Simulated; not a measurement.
# Cu2FeSnS4, r2SCAN: a self-consistent calculation at fixed positions

Program: an electronic-structure code (development build), plane waves with its own PAW datasets. The cell is a slab in vacuum. It was generated, and needn't be a real material.

## Input

Lengths are in Å, energies in eV and positions fractional. Keys for the starting density, mixing and convergence are left out.

```yaml
crystal:
  lattice:
    - [6.748554, 0.0, 0.0]
    - [0.188496, -7.880531, 0.0]
    - [0.0, 0.0, 18.06641852]
  atoms:
    - { symbol: Cu, position: [0.290003, 0.95189, 0.52827382] }
    - { symbol: Cu, position: [0.279901, 0.443156, 0.52430899] }
    - { symbol: Fe, position: [0.790897, 0.694959, 0.52951383] }
    - { symbol: Sn, position: [0.776721, 0.172689, 0.51431828] }
    - { symbol: S, position: [0.640702, 0.448769, 0.47257737] }
    - { symbol: S, position: [0.124082, 0.673887, 0.49235298] }
    - { symbol: S, position: [0.589104, 0.914334, 0.47259942] }
    - { symbol: S, position: [0.142331, 0.171182, 0.47048617] }
kpoints:
  mp_grid: { grid: [3, 3, 1], shift: [0.0, 0.0, 0.0] }
magnetization:
  spin_polarized: false
scf:
  occupations: { method: fermi_dirac }
  lower_state_search: "off"
hamiltonian:
  pseudopotentials: { kind: paw }
  xc: r2scan
efield:
  axis: 3
  dipole_correction: true
basis:
  ecutwfc: 500
```

## Result

- Free energy: -27406.5522 eV per cell, -3425.8190 eV per atom (its zero depends on the PAW datasets)
- Energy extrapolated to zero smearing: -27406.4366 eV per cell
- Valence electrons: 92
- k-points at the start of the run: 5
- Spin: not polarised

Electrons near each atom are the smooth valence density's integral over a sphere (radii in Å: Cu 1.40, Fe 1.40, Sn 1.40, S 1.32). The spheres may overlap, only waves up to 11 Å⁻¹ are summed, and the values aren't ionic charges.

| Atom | Electrons |
|---|---|
| Cu 1 | 18.42 |
| Cu 2 | 18.31 |
| Fe 3 | 15.18 |
| Sn 4 | 12.12 |
| S 5 | 5.21 |
| S 6 | 5.29 |
| S 7 | 5.26 |
| S 8 | 5.22 |

Long-wave Fourier components of the smooth valence density, as the integral over the cell of the density times exp(-iG·r), in electrons:

| h k l | d, Å | Re | Im |
|---|---|---|---|
| 0 0 1 | 18.066 | -89.6 | 6.83 |
| 0 0 2 | 9.033 | 82.5 | -13.3 |
| 0 1 0 | 7.880 | 0.62 | 3.23 |
| 0 1 1 | 7.223 | -2.55 | -3.29 |
| 0 1 -1 | 7.223 | 1.45 | -2.90 |
| 1 0 0 | 6.747 | -2.59 | -9.60 |
| 1 0 1 | 6.320 | 4.74 | 9.58 |
| 1 0 -1 | 6.320 | 0.28 | 9.39 |
| 0 0 3 | 6.022 | -72.1 | 19.3 |
| 0 1 2 | 5.938 | 4.11 | 3.08 |
| 0 1 -2 | 5.938 | -3.43 | 2.35 |
| 1 0 2 | 5.405 | -6.64 | -9.20 |
| 1 0 -2 | 5.405 | 2.09 | -9.00 |
| 1 1 0 | 5.187 | -6.45 | -0.14 |

This state isn't known to be the ground state. Spin polarisation was switched off, and a magnetic state may lie much lower.
